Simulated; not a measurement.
# Tm2Hg2, PBE +U: a self-consistent calculation at fixed positions

Program: an electronic-structure code (development build), plane waves with its own PAW datasets. The cell is strained, with displaced atoms. It was generated, and needn't be a real material.

## Input

Lengths are in Å, energies in eV and positions fractional. Keys for the starting density, mixing and convergence are left out.

```yaml
crystal:
  lattice:
    - [7.202169, -0.02124, 0.02506]
    - [-0.01062, 3.621863, -0.009684]
    - [0.01253, -0.009684, 3.616472]
  atoms:
    - { symbol: Tm, position: [0.26298, 0.445621, 0.554152], spin: 2.0 }
    - { symbol: Tm, position: [0.769468, 0.510989, 0.489167], spin: 2.0 }
    - { symbol: Hg, position: [0.996984, 0.968988, 0.002302] }
    - { symbol: Hg, position: [0.512544, 0.934665, 0.998115] }
kpoints:
  mp_grid: { grid: [3, 5, 5], shift: [0.5, 0.5, 0.5] }
magnetization:
  spin_polarized: true
scf:
  occupations: { method: methfessel_paxton, width: 0.214 }
hamiltonian:
  pseudopotentials: { kind: paw }
  xc: pbe
  hubbard:
    sites: [{ species: Tm, l: f, u_eff: 6.86 }]
    projectors: all-electron-ortho-atomic
basis:
  ecutwfc: 420
```

## Result

- Free energy: -53450.7250 eV per cell, -13362.6813 eV per atom (its zero depends on the PAW datasets)
- Energy extrapolated to zero smearing: -53450.7232 eV per cell
- Valence electrons: 86
- k-points at the start of the run: 38
- Spin: collinear
- Total spin moment of the cell: about 2.1 μB

Electrons near each atom are the smooth valence density's integral over a sphere (radii in Å: Tm 1.40, Hg 1.40). The spheres may overlap, only waves up to 11 Å⁻¹ are summed, and the values aren't ionic charges. The spin moments are the program's own, from other spheres that don't overlap.

| Atom | Electrons | Spin moment, μB |
|---|---|---|
| Tm 1 | 20.98 | 1.02 |
| Tm 2 | 21.03 | 1.03 |
| Hg 3 | 18.75 | 0.00 |
| Hg 4 | 18.74 | 0.00 |

Long-wave Fourier components of the smooth valence density, as the integral over the cell of the density times exp(-iG·r), in electrons:

| h k l | d, Å | Re | Im |
|---|---|---|---|
| 1 0 0 | 7.202 | 0.92 | 1.71 |
| 0 1 0 | 3.622 | -6.65 | 3.88 |
| 0 0 1 | 3.616 | -5.19 | 4.61 |
| 2 0 0 | 3.601 | -5.64 | 5.35 |
| 1 -1 0 | 3.243 | 7.27 | 2.49 |
| 1 0 1 | 3.241 | 5.90 | -0.49 |
| 1 1 0 | 3.228 | -6.96 | -1.77 |
| 1 0 -1 | 3.223 | -7.29 | 1.39 |
| 0 1 -1 | 2.566 | 45.8 | 13.5 |
| 2 -1 0 | 2.561 | 46.3 | -16.9 |
| 2 0 1 | 2.561 | 48.0 | -10.8 |
| 0 1 1 | 2.552 | 48.9 | 6.30 |
| 2 1 0 | 2.546 | 48.4 | 3.25 |
| 2 0 -1 | 2.543 | 48.8 | -3.11 |

This state isn't known to be the ground state. An open f shell has many self-consistent states, and a run often ends in a higher one.
